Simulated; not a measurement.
# Cl10Li2Lu4, r2SCAN: a self-consistent calculation at fixed positions

Program: an electronic-structure code (development build), plane waves with its own PAW datasets. The cell is a known structure type with other elements put in, then strained and with its atoms displaced. It was generated, and needn't be a real material.

## Input

Lengths are in Å, energies in eV and positions fractional. Keys for the starting density, mixing and convergence are left out.

```yaml
crystal:
  lattice:
    - [-0.0107, 6.659103, 0.034927]
    - [7.986667, -3.342188, 0.041367]
    - [0.680234, -0.039558, -7.27144]
  atoms:
    - { symbol: Cl, position: [0.04564, 0.982787, 0.752982] }
    - { symbol: Cl, position: [0.923374, 0.024464, 0.228078] }
    - { symbol: Li, position: [0.488018, 0.533851, 0.990476] }
    - { symbol: Li, position: [0.033698, 0.535908, 0.46367] }
    - { symbol: Cl, position: [0.555043, 0.806661, 0.970662] }
    - { symbol: Cl, position: [0.676897, 0.148036, 0.596267] }
    - { symbol: Cl, position: [0.456748, 0.171334, 0.047252] }
    - { symbol: Cl, position: [0.350836, 0.834487, 0.458331] }
    - { symbol: Lu, position: [0.659096, 0.773384, 0.579813] }
    - { symbol: Lu, position: [0.884802, 0.218748, 0.97272] }
    - { symbol: Lu, position: [0.349042, 0.191489, 0.378044] }
    - { symbol: Lu, position: [0.1203, 0.796325, 0.074489] }
    - { symbol: Cl, position: [0.223763, 0.43141, 0.628844] }
    - { symbol: Cl, position: [0.876543, 0.542424, 0.807555] }
    - { symbol: Cl, position: [0.706694, 0.529455, 0.318444] }
    - { symbol: Cl, position: [0.160766, 0.455428, 0.221259] }
kpoints:
  mp_grid: { grid: [3, 3, 3], shift: [0.0, 0.5, 0.0] }
magnetization:
  spin_polarized: false
scf:
  occupations: { method: fermi_dirac }
  lower_state_search: "off"
hamiltonian:
  pseudopotentials: { kind: paw }
  xc: r2scan
basis:
  ecutwfc: 500
```

## Result

- Free energy: -70246.4021 eV per cell, -4390.4001 eV per atom (its zero depends on the PAW datasets)
- Energy extrapolated to zero smearing: -70246.2090 eV per cell
- Valence electrons: 176
- k-points at the start of the run: 14
- Spin: not polarised

Electrons near each atom are the smooth valence density's integral over a sphere (radii in Å: Cl 1.28, Li 1.40, Lu 1.40). The spheres may overlap, only waves up to 11 Å⁻¹ are summed, and the values aren't ionic charges.

| Atom | Electrons |
|---|---|
| Cl 1 | 6.21 |
| Cl 2 | 6.29 |
| Li 3 | 2.62 |
| Li 4 | 3.12 |
| Cl 5 | 6.25 |
| Cl 6 | 6.22 |
| Cl 7 | 6.27 |
| Cl 8 | 6.30 |
| Lu 9 | 22.70 |
| Lu 10 | 22.71 |
| Lu 11 | 22.68 |
| Lu 12 | 22.61 |
| Cl 13 | 6.25 |
| Cl 14 | 6.21 |
| Cl 15 | 6.22 |
| Cl 16 | 6.27 |

Long-wave Fourier components of the smooth valence density, as its integral over the cell times exp(-iG·r), in electrons:

| h k l | d, Å | Re | Im |
|---|---|---|---|
| 0 1 0 | 7.952 | 18.3 | 0.82 |
| 0 0 1 | 7.276 | 4.66 | -11.9 |
| 1 -1 0 | 6.147 | 4.20 | 0.10 |
| 1 0 0 | 6.137 | 8.13 | 0.41 |
| 0 1 1 | 5.613 | -7.45 | -9.06 |
| 0 1 -1 | 5.152 | 15.4 | -2.58 |
| 1 -1 -1 | 4.798 | -3.70 | -0.40 |
| 1 0 1 | 4.746 | 11.7 | 2.23 |
| 1 0 -1 | 4.638 | 69.2 | -0.41 |
| 1 -1 1 | 4.599 | -56.4 | -0.75 |
| 1 -2 0 | 4.152 | 1.94 | -11.6 |
| 1 1 0 | 4.143 | -7.27 | -4.20 |
| 0 2 0 | 3.976 | -49.0 | -5.61 |
| 1 -2 -1 | 3.726 | -63.9 | 3.13 |

This state isn't known to be the ground state.
